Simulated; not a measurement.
# Ba2PtBr6, r2SCAN: a self-consistent calculation at fixed positions

Program: an electronic-structure code (development build), plane waves with its own PAW datasets. The cell is a known structure type with other elements put in, at an estimated volume. It was generated, and needn't be a real material.

## Input

Lengths are in Å, energies in eV and positions fractional. Keys for the starting density, mixing and convergence are left out.

```yaml
crystal:
  lattice:
    - [0.0, 5.007381, 5.007381]
    - [5.007381, 0.0, 5.007381]
    - [5.007381, 5.007381, 0.0]
  atoms:
    - { symbol: Ba, position: [0.25, 0.25, 0.25] }
    - { symbol: Ba, position: [0.75, 0.75, 0.75] }
    - { symbol: Pt, position: [0.0, 0.0, 0.0] }
    - { symbol: Br, position: [0.76257, 0.23743, 0.23743] }
    - { symbol: Br, position: [0.23743, 0.76257, 0.23743] }
    - { symbol: Br, position: [0.23743, 0.76257, 0.76257] }
    - { symbol: Br, position: [0.76257, 0.23743, 0.76257] }
    - { symbol: Br, position: [0.23743, 0.23743, 0.76257] }
    - { symbol: Br, position: [0.76257, 0.76257, 0.23743] }
kpoints:
  mp_grid: { grid: [3, 3, 3], shift: [0.0, 0.0, 0.0] }
magnetization:
  spin_polarized: false
scf:
  occupations: { method: gaussian, width: 0.2951 }
  lower_state_search: "off"
hamiltonian:
  pseudopotentials: { kind: paw }
  xc: r2scan
basis:
  ecutwfc: 500
```

## Result

- Free energy: -41235.3031 eV per cell, -4581.7003 eV per atom (its zero depends on the PAW datasets)
- Energy extrapolated to zero smearing: -41235.2184 eV per cell
- Valence electrons: 80
- k-points at the start of the run: 4
- Spin: not polarised

Electrons near each atom are the smooth valence density's integral over a sphere (radii in Å: Ba 1.40, Pt 1.40, Br 1.40). The spheres may overlap, only waves up to 11 Å⁻¹ are summed, and the values aren't ionic charges.

| Atom | Electrons |
|---|---|
| Ba 1 | 7.27 |
| Ba 2 | 7.27 |
| Pt 3 | 17.62 |
| Br 4 | 6.29 |
| Br 5 | 6.29 |
| Br 6 | 6.29 |
| Br 7 | 6.29 |
| Br 8 | 6.29 |
| Br 9 | 6.29 |

Long-wave Fourier components of the smooth valence density, as its integral over the cell times exp(-iG·r), in electrons:

| h k l | d, Å | Re | Im |
|---|---|---|---|
| 0 0 1 | 5.782 | 18.0 | 0.00 |
| 0 1 0 | 5.782 | 18.0 | 0.00 |
| 1 0 0 | 5.782 | 18.0 | 0.00 |
| 1 1 1 | 5.782 | 18.0 | 0.00 |
| 0 1 1 | 5.007 | 12.7 | 0.00 |
| 1 0 1 | 5.007 | 12.7 | 0.00 |
| 1 1 0 | 5.007 | 12.7 | 0.00 |
| 0 1 -1 | 3.541 | 13.8 | 0.00 |
| 1 0 -1 | 3.541 | 13.8 | 0.00 |
| 1 1 2 | 3.541 | 13.8 | 0.00 |
| 1 -1 0 | 3.541 | 13.8 | 0.00 |
| 1 2 1 | 3.541 | 13.8 | 0.00 |
| 2 1 1 | 3.541 | 13.8 | 0.00 |
| 0 1 2 | 3.020 | 10.5 | 0.00 |

This state isn't known to be the ground state.
